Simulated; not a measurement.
# Mn4Sn4Y4, a composed functional: a self-consistent calculation at fixed positions

Program: an electronic-structure code (development build), plane waves with its own PAW datasets. The cell is a known structure type with other elements put in, then strained and with its atoms displaced. It was generated, and needn't be a real material.

## Input

Lengths are in Å, energies in eV and positions fractional. Keys for the starting density, mixing and convergence are left out.

```yaml
crystal:
  lattice:
    - [7.421635, 0.038338, -0.181455]
    - [0.022356, 4.193899, -0.071656]
    - [-0.210491, -0.142545, 8.594464]
  atoms:
    - { symbol: Mn, position: [0.168382, 0.27109, 0.094338] }
    - { symbol: Mn, position: [0.367488, 0.817256, 0.517334] }
    - { symbol: Mn, position: [0.65907, 0.265128, 0.473887] }
    - { symbol: Mn, position: [0.847879, 0.760425, 0.976156] }
    - { symbol: Sn, position: [0.25764, 0.256875, 0.395209] }
    - { symbol: Sn, position: [0.263271, 0.614231, 0.927219] }
    - { symbol: Sn, position: [0.73345, 0.246581, 0.113249] }
    - { symbol: Sn, position: [0.709376, 0.772917, 0.659592] }
    - { symbol: "Y", position: [0.040751, 0.304614, 0.711771] }
    - { symbol: "Y", position: [0.467184, 0.743372, 0.163699] }
    - { symbol: "Y", position: [0.551899, 0.306392, 0.827986] }
    - { symbol: "Y", position: [0.943055, 0.768831, 0.297085] }
kpoints:
  mp_grid: { grid: [3, 4, 2], shift: [0.5, 0.0, 0.0] }
magnetization:
  spin_polarized: false
scf:
  occupations: { method: gaussian, width: 0.0368 }
  lower_state_search: "off"
hamiltonian:
  pseudopotentials: { kind: paw }
  xc: { exchange: slater, correlation: none }
basis:
  ecutwfc: 420
```

## Result

- Free energy: -52717.4922 eV per cell, -4393.1244 eV per atom (its zero depends on the PAW datasets)
- Energy extrapolated to zero smearing: -52717.4814 eV per cell
- Valence electrons: 160
- k-points at the start of the run: 14
- Spin: not polarised

Electrons near each atom are the smooth valence density's integral over a sphere (radii in Å: Mn 1.40, Sn 1.40, Y 1.40). The spheres may overlap, only waves up to 11 Å⁻¹ are summed, and the values aren't ionic charges.

| Atom | Electrons |
|---|---|
| Mn 1 | 14.57 |
| Mn 2 | 14.44 |
| Mn 3 | 14.19 |
| Mn 4 | 14.40 |
| Sn 5 | 12.60 |
| Sn 6 | 12.86 |
| Sn 7 | 12.65 |
| Sn 8 | 12.54 |
| Y 9 | 8.82 |
| Y 10 | 9.09 |
| Y 11 | 9.12 |
| Y 12 | 8.87 |

Long-wave Fourier components of the smooth valence density, as its integral over the cell times exp(-iG·r), in electrons:

| h k l | d, Å | Re | Im |
|---|---|---|---|
| 0 0 1 | 8.583 | 6.44 | -5.99 |
| 1 0 0 | 7.415 | -8.47 | 2.27 |
| 1 0 -1 | 5.751 | 25.2 | 5.20 |
| 1 0 1 | 5.481 | 8.72 | -2.31 |
| 0 0 2 | 4.292 | 26.5 | -7.67 |
| 0 1 0 | 4.192 | -7.89 | -3.70 |
| 0 1 -1 | 3.817 | -0.99 | 8.80 |
| 1 0 -2 | 3.795 | -21.9 | -5.19 |
| 0 1 1 | 3.718 | -23.1 | -1.11 |
| 2 0 0 | 3.707 | -31.2 | -2.34 |
| 1 1 0 | 3.664 | -6.98 | 5.02 |
| 1 0 2 | 3.638 | 3.56 | -6.03 |
| 1 -1 0 | 3.635 | 3.65 | 8.49 |
| 2 0 -1 | 3.465 | -8.43 | -2.13 |

This state isn't known to be the ground state.
